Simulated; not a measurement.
# RbCd4As3, PBE: a self-consistent calculation at fixed positions

Program: an electronic-structure code (development build), plane waves with its own PAW datasets. The cell is strained, with displaced atoms. It was generated, and needn't be a real material.

## Input

Lengths are in Å, energies in eV and positions fractional. Keys for the starting density, mixing and convergence are left out.

```yaml
crystal:
  lattice:
    - [4.641747, -0.023666, 0.03448]
    - [-2.341369, 3.834967, -0.058829]
    - [-2.23282, 1.154057, 12.256993]
  atoms:
    - { symbol: Rb, position: [0.510352, 0.490414, 0.510015] }
    - { symbol: Cd, position: [0.070827, 0.884211, 0.263497] }
    - { symbol: Cd, position: [0.903818, 0.095557, 0.735413] }
    - { symbol: Cd, position: [0.340499, 0.73576, 0.909498] }
    - { symbol: Cd, position: [0.674517, 0.28178, 0.09362] }
    - { symbol: As, position: [0.219975, 0.74856, 0.692264] }
    - { symbol: As, position: [0.781075, 0.227633, 0.307935] }
    - { symbol: As, position: [0.017242, 0.999877, 0.005507] }
kpoints:
  mp_grid: { grid: [5, 5, 2], shift: [0.0, 0.5, 0.5] }
magnetization:
  spin_polarized: false
scf:
  occupations: { method: fermi_dirac }
  lower_state_search: "off"
hamiltonian:
  pseudopotentials: { kind: paw }
  xc: pbe
basis:
  ecutwfc: 420
```

## Result

- Free energy: -50855.3422 eV per cell, -6356.9178 eV per atom (its zero depends on the PAW datasets)
- Energy extrapolated to zero smearing: -50855.3307 eV per cell
- Valence electrons: 134
- k-points at the start of the run: 25
- Spin: not polarised

Electrons near each atom are the smooth valence density's integral over a sphere (radii in Å: Rb 1.40, Cd 1.40, As 1.40). The spheres may overlap, only waves up to 11 Å⁻¹ are summed, and the values aren't ionic charges.

| Atom | Electrons |
|---|---|
| Rb 1 | 7.47 |
| Cd 2 | 18.76 |
| Cd 3 | 18.76 |
| Cd 4 | 18.67 |
| Cd 5 | 18.71 |
| As 6 | 14.11 |
| As 7 | 14.10 |
| As 8 | 13.99 |

Long-wave Fourier components of the smooth valence density, as its integral over the cell times exp(-iG·r), in electrons:

| h k l | d, Å | Re | Im |
|---|---|---|---|
| 0 0 1 | 12.285 | 24.9 | -0.31 |
| 0 0 2 | 6.143 | -20.6 | -2.32 |
| 0 0 3 | 4.095 | 30.7 | 0.04 |
| 1 -1 -1 | 3.952 | 26.5 | -0.56 |
| 1 0 0 | 3.928 | 22.0 | 1.93 |
| 1 -1 0 | 3.915 | -18.4 | -0.20 |
| 1 0 -1 | 3.860 | -20.4 | 1.22 |
| 0 1 0 | 3.810 | 27.4 | 1.59 |
| 0 1 1 | 3.727 | -8.72 | 0.39 |
| 1 0 1 | 3.632 | 20.0 | -3.86 |
| 1 -1 -2 | 3.626 | 28.1 | -1.94 |
| 0 1 -1 | 3.558 | 28.6 | 0.76 |
| 1 -1 1 | 3.542 | -38.8 | -2.18 |
| 1 0 -2 | 3.479 | -39.3 | -1.95 |

This state isn't known to be the ground state.
